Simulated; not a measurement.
# AgMgAs, PBE: a self-consistent calculation at fixed positions

Program: an electronic-structure code (development build), plane waves with its own PAW datasets. The cell is a slab in vacuum. It was generated, and needn't be a real material.

## Input

Lengths are in Å, energies in eV and positions fractional. Keys for the starting density, mixing and convergence are left out.

```yaml
crystal:
  lattice:
    - [4.378507, 0.0, 0.0]
    - [-0.028006, 4.384769, 0.0]
    - [0.0, 0.0, 12.851918]
  atoms:
    - { symbol: Ag, position: [0.859633, 0.58834, 0.060036] }
    - { symbol: Mg, position: [0.405359, 0.583807, 0.180587] }
    - { symbol: As, position: [0.911997, 0.049708, 0.169818] }
kpoints:
  mp_grid: { grid: [4, 4, 1], shift: [0.5, 0.5, 0.0] }
magnetization:
  spin_polarized: false
scf:
  occupations: { method: fermi_dirac }
  lower_state_search: "off"
hamiltonian:
  pseudopotentials: { kind: paw }
  xc: pbe
basis:
  ecutwfc: 420
```

## Result

- Free energy: -14369.3250 eV per cell, -4789.7750 eV per atom (its zero depends on the PAW datasets)
- Energy extrapolated to zero smearing: -14369.3156 eV per cell
- Valence electrons: 44
- k-points at the start of the run: 8
- Spin: not polarised

Electrons near each atom are the smooth valence density's integral over a sphere (radii in Å: Ag 1.40, Mg 1.40, As 1.40). The spheres may overlap, only waves up to 11 Å⁻¹ are summed, and the values aren't ionic charges.

| Atom | Electrons |
|---|---|
| Ag 1 | 18.08 |
| Mg 2 | 8.75 |
| As 3 | 13.92 |

Long-wave Fourier components of the smooth valence density, as its integral over the cell times exp(-iG·r), in electrons:

| h k l | d, Å | Re | Im |
|---|---|---|---|
| 0 0 1 | 12.852 | 28.4 | -28.4 |
| 0 0 2 | 6.426 | -0.46 | -30.2 |
| 0 1 0 | 4.385 | -8.22 | 8.40 |
| 1 0 0 | 4.378 | 13.6 | 13.9 |
| 0 0 3 | 4.284 | -13.5 | -11.2 |
| 0 1 1 | 4.150 | -5.93 | 8.17 |
| 0 1 -1 | 4.150 | -12.6 | 6.44 |
| 1 0 1 | 4.144 | 16.9 | 5.40 |
| 1 0 -1 | 4.144 | 5.17 | 18.6 |
| 0 1 2 | 3.622 | -5.08 | 9.13 |
| 0 1 -2 | 3.622 | -15.5 | 0.49 |
| 1 0 2 | 3.618 | 14.7 | -1.92 |
| 1 0 -2 | 3.618 | -3.81 | 16.9 |
| 0 0 4 | 3.213 | -5.09 | 3.40 |

This state isn't known to be the ground state.
